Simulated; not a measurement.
# F6FePb, PBE +U: a self-consistent calculation at fixed positions

Program: an electronic-structure code (development build), plane waves with its own PAW datasets. The cell is a known structure type with other elements put in, then strained and with its atoms displaced. It was generated, and needn't be a real material.

## Input

Lengths are in Å, energies in eV and positions fractional. Keys for the starting density, mixing and convergence are left out.

```yaml
crystal:
  lattice:
    - [5.01084, -0.001431, -0.019155]
    - [-2.436444, 4.412084, 0.000981]
    - [0.048913, -2.639723, 4.730066]
  atoms:
    - { symbol: F, position: [0.216325, 0.850162, 0.693041] }
    - { symbol: F, position: [0.69342, 0.099148, 0.198448] }
    - { symbol: F, position: [0.606033, 0.499822, 0.74427] }
    - { symbol: F, position: [0.391288, 0.570719, 0.28555] }
    - { symbol: F, position: [0.877924, 0.066207, 0.656812] }
    - { symbol: F, position: [0.160501, 0.879637, 0.302684] }
    - { symbol: Fe, position: [0.987908, 0.014076, 0.988396] }
    - { symbol: Pb, position: [0.518123, 0.975997, 0.508373] }
kpoints:
  mp_grid: { grid: [4, 5, 4], shift: [0.5, 0.0, 0.5] }
magnetization:
  spin_polarized: true
scf:
  occupations: { method: fermi_dirac, width: 0.0115 }
hamiltonian:
  pseudopotentials: { kind: paw }
  xc: pbe
  hubbard:
    projectors: all-electron-ortho-atomic
    sites: [{ species: Fe, l: d, u_eff: 4.25 }]
basis:
  ecutwfc: 420
```

## Result

- Free energy: -21226.9396 eV per cell, -2653.3674 eV per atom (its zero depends on the PAW datasets)
- Energy extrapolated to zero smearing: -21226.9396 eV per cell
- Valence electrons: 72
- k-points at the start of the run: 40
- Spin: collinear
- Total spin moment of the cell: about 4.0 μB

Electrons near each atom are the smooth valence density's integral over a sphere (radii in Å: F 0.96, Fe 1.40, Pb 1.40). The spheres may overlap, only waves up to 11 Å⁻¹ are summed, and the values aren't ionic charges. The spin moments are the program's own, from other spheres that don't overlap.

| Atom | Electrons | Spin moment, μB |
|---|---|---|
| F 1 | 6.89 | 0.02 |
| F 2 | 6.77 | 0.04 |
| F 3 | 6.71 | 0.03 |
| F 4 | 7.07 | 0.01 |
| F 5 | 6.93 | 0.02 |
| F 6 | 6.84 | 0.01 |
| Fe 7 | 15.18 | 3.38 |
| Pb 8 | 14.60 | 0.00 |

Eigenvalues of the Hubbard occupation matrices (spin up; spin down):

- Fe 7 3d: 0.99 1.00 1.00 1.00 1.00; 0.03 0.03 0.05 0.09 1.00

Long-wave Fourier components of the smooth valence density, as its integral over the cell times exp(-iG·r), in electrons:

| h k l | d, Å | Re | Im |
|---|---|---|---|
| 0 0 1 | 4.725 | -4.28 | 0.85 |
| 1 0 0 | 4.239 | 0.54 | 0.80 |
| 1 -1 0 | 4.159 | 2.96 | 4.74 |
| 0 1 -1 | 4.133 | 0.02 | -5.71 |
| 0 1 0 | 3.848 | 28.2 | 5.96 |
| 1 -1 1 | 3.666 | 24.6 | 6.81 |
| 1 0 -1 | 3.655 | 22.5 | -0.10 |
| 1 0 1 | 2.817 | 10.4 | 7.03 |
| 1 -1 -1 | 2.765 | 10.5 | -5.43 |
| 0 1 -2 | 2.681 | 19.8 | 2.72 |
| 1 1 -1 | 2.549 | 1.89 | -0.33 |
| 1 -2 1 | 2.517 | 1.53 | -0.66 |
| 2 -1 0 | 2.505 | 3.76 | 0.63 |
| 0 1 1 | 2.454 | 2.33 | -4.64 |

This state isn't known to be the ground state.
